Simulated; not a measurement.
# Re4Co4B4, r2SCAN: a self-consistent calculation at fixed positions

Program: an electronic-structure code (development build), plane waves with its own PAW datasets. The cell is strained, with displaced atoms. It was generated, and needn't be a real material.

## Input

Lengths are in Å, energies in eV and positions fractional. Keys for the starting density, mixing and convergence are left out.

```yaml
crystal:
  lattice:
    - [5.731014, 0.011913, 0.150863]
    - [0.006794, 3.181124, 0.054916]
    - [0.175063, 0.111742, 6.538935]
  atoms:
    - { symbol: Re, position: [0.033033, 0.260616, 0.178196] }
    - { symbol: Re, position: [0.47211, 0.752651, 0.67588] }
    - { symbol: Re, position: [0.516751, 0.250701, 0.311957] }
    - { symbol: Re, position: [0.980419, 0.760646, 0.825314] }
    - { symbol: Co, position: [0.132401, 0.248868, 0.554134] }
    - { symbol: Co, position: [0.351202, 0.744939, 0.065212] }
    - { symbol: Co, position: [0.640871, 0.240877, 0.944681] }
    - { symbol: Co, position: [0.847964, 0.737589, 0.43945] }
    - { symbol: B, position: [0.752608, 0.282574, 0.620462] }
    - { symbol: B, position: [0.733483, 0.75722, 0.128505] }
    - { symbol: B, position: [0.266195, 0.271232, 0.883966] }
    - { symbol: B, position: [0.226521, 0.760066, 0.377701] }
kpoints:
  mp_grid: { grid: [3, 6, 3], shift: [0.5, 0.5, 0.5] }
magnetization:
  spin_polarized: false
scf:
  occupations: { method: fermi_dirac, width: 0.1048 }
  lower_state_search: "off"
hamiltonian:
  pseudopotentials: { kind: paw }
  xc: r2scan
basis:
  ecutwfc: 500
```

## Result

- Free energy: -64677.5283 eV per cell, -5389.7940 eV per atom (its zero depends on the PAW datasets)
- Energy extrapolated to zero smearing: -64677.3709 eV per cell
- Valence electrons: 140
- k-points at the start of the run: 27
- Spin: not polarised

Electrons near each atom are the smooth valence density's integral over a sphere (radii in Å: Re 1.40, Co 1.39, B 1.15). The spheres may overlap, only waves up to 11 Å⁻¹ are summed, and the values aren't ionic charges.

| Atom | Electrons |
|---|---|
| Re 1 | 14.02 |
| Re 2 | 13.93 |
| Re 3 | 14.00 |
| Re 4 | 13.89 |
| Co 5 | 17.80 |
| Co 6 | 17.94 |
| Co 7 | 17.75 |
| Co 8 | 17.85 |
| B 9 | 3.25 |
| B 10 | 3.22 |
| B 11 | 3.23 |
| B 12 | 3.27 |

Long-wave Fourier components of the smooth valence density, as its integral over the cell times exp(-iG·r), in electrons:

| h k l | d, Å | Re | Im |
|---|---|---|---|
| 0 0 1 | 6.529 | 0.58 | -2.22 |
| 1 0 0 | 5.725 | 0.16 | -1.16 |
| 1 0 1 | 4.422 | -16.5 | -0.40 |
| 1 0 -1 | 4.196 | -14.6 | -1.88 |
| 0 0 2 | 3.265 | 16.8 | -1.06 |
| 0 1 0 | 3.180 | -0.86 | 0.02 |
| 1 0 2 | 2.903 | -23.3 | 2.55 |
| 0 1 1 | 2.898 | -5.89 | 0.94 |
| 2 0 0 | 2.862 | 13.3 | -1.55 |
| 0 1 -1 | 2.821 | 7.71 | -1.96 |
| 1 1 0 | 2.783 | -0.88 | -0.35 |
| 1 -1 0 | 2.776 | -0.67 | 0.43 |
| 1 0 -2 | 2.773 | 25.9 | 0.05 |
| 2 0 1 | 2.674 | 7.93 | 0.98 |

This state isn't known to be the ground state.
